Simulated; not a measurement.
# NC2BH6, PBE: a self-consistent calculation at fixed positions

Program: an electronic-structure code (development build), plane waves with its own PAW datasets. The system is an isolated atom, molecule or cluster in a periodic box.

## Input

Lengths are in Å, energies in eV and positions fractional. Keys for the starting density, mixing and convergence are left out.

```yaml
crystal:
  lattice:
    - [12.009517, 0.0, 0.0]
    - [0.0, 9.118108, 0.0]
    - [0.0, 0.0, 10.018009]
  atoms:
    - { symbol: "N", position: [0.487130044, 0.593085065, 0.457125589] }
    - { symbol: C, position: [0.540464027, 0.502457514, 0.559748404] }
    - { symbol: C, position: [0.651625325, 0.469013665, 0.534211713] }
    - { symbol: B, position: [0.365178889, 0.557427461, 0.454366031] }
    - { symbol: H, position: [0.520116576, 0.57698452, 0.366123958] }
    - { symbol: H, position: [0.503430952, 0.46575129, 0.633876042] }
    - { symbol: H, position: [0.694589454, 0.507910454, 0.441905388] }
    - { symbol: H, position: [0.687458386, 0.402258136, 0.602626088] }
    - { symbol: H, position: [0.330651131, 0.461746116, 0.524090294] }
    - { symbol: H, position: [0.305410546, 0.597741864, 0.382385728] }
kpoints:
  mp_grid: { grid: [1, 1, 1], shift: [0.0, 0.0, 0.0] }
magnetization:
  spin_polarized: false
scf:
  occupations: { method: gaussian, width: 0.0338 }
  lower_state_search: "off"
hamiltonian:
  pseudopotentials: { kind: paw }
  xc: pbe
basis:
  ecutwfc: 420
```

## Result

- Free energy: -1135.8738 eV per cell, -113.5874 eV per atom (its zero depends on the PAW datasets)
- Energy extrapolated to zero smearing: -1135.8738 eV per cell
- Valence electrons: 22
- k-points at the start of the run: 1
- Spin: not polarised

Electrons near each atom are the smooth valence density's integral over a sphere (radii in Å: N 1.02, C 1.06, B 1.15, H 0.66). The spheres may overlap, only waves up to 11 Å⁻¹ are summed, and the values aren't ionic charges.

| Atom | Electrons |
|---|---|
| N 1 | 5.40 |
| C 2 | 4.72 |
| C 3 | 4.53 |
| B 4 | 3.61 |
| H 5 | 0.97 |
| H 6 | 1.10 |
| H 7 | 0.83 |
| H 8 | 0.97 |
| H 9 | 0.80 |
| H 10 | 0.89 |

Long-wave Fourier components of the smooth valence density, as its integral over the cell times exp(-iG·r), in electrons:

| h k l | d, Å | Re | Im |
|---|---|---|---|
| 1 0 0 | 12.009 | -16.1 | 1.76 |
| 0 0 1 | 10.018 | -19.3 | -0.08 |
| 0 1 0 | 9.118 | -19.1 | 3.03 |
| 1 0 1 | 7.693 | 11.8 | -1.68 |
| 1 0 -1 | 7.693 | 16.5 | -1.65 |
| 1 1 0 | 7.262 | 16.1 | -4.78 |
| 1 -1 0 | 7.262 | 11.8 | 1.13 |
| 0 1 1 | 6.743 | 19.0 | -2.91 |
| 0 1 -1 | 6.743 | 14.6 | -2.39 |
| 2 0 0 | 6.005 | 5.20 | -2.00 |
| 1 1 1 | 5.880 | -13.6 | 4.42 |
| 1 1 -1 | 5.880 | -14.4 | 4.27 |
| 1 -1 1 | 5.880 | -6.97 | -0.39 |
| 1 -1 -1 | 5.880 | -13.9 | -1.47 |

This state isn't known to be the ground state.
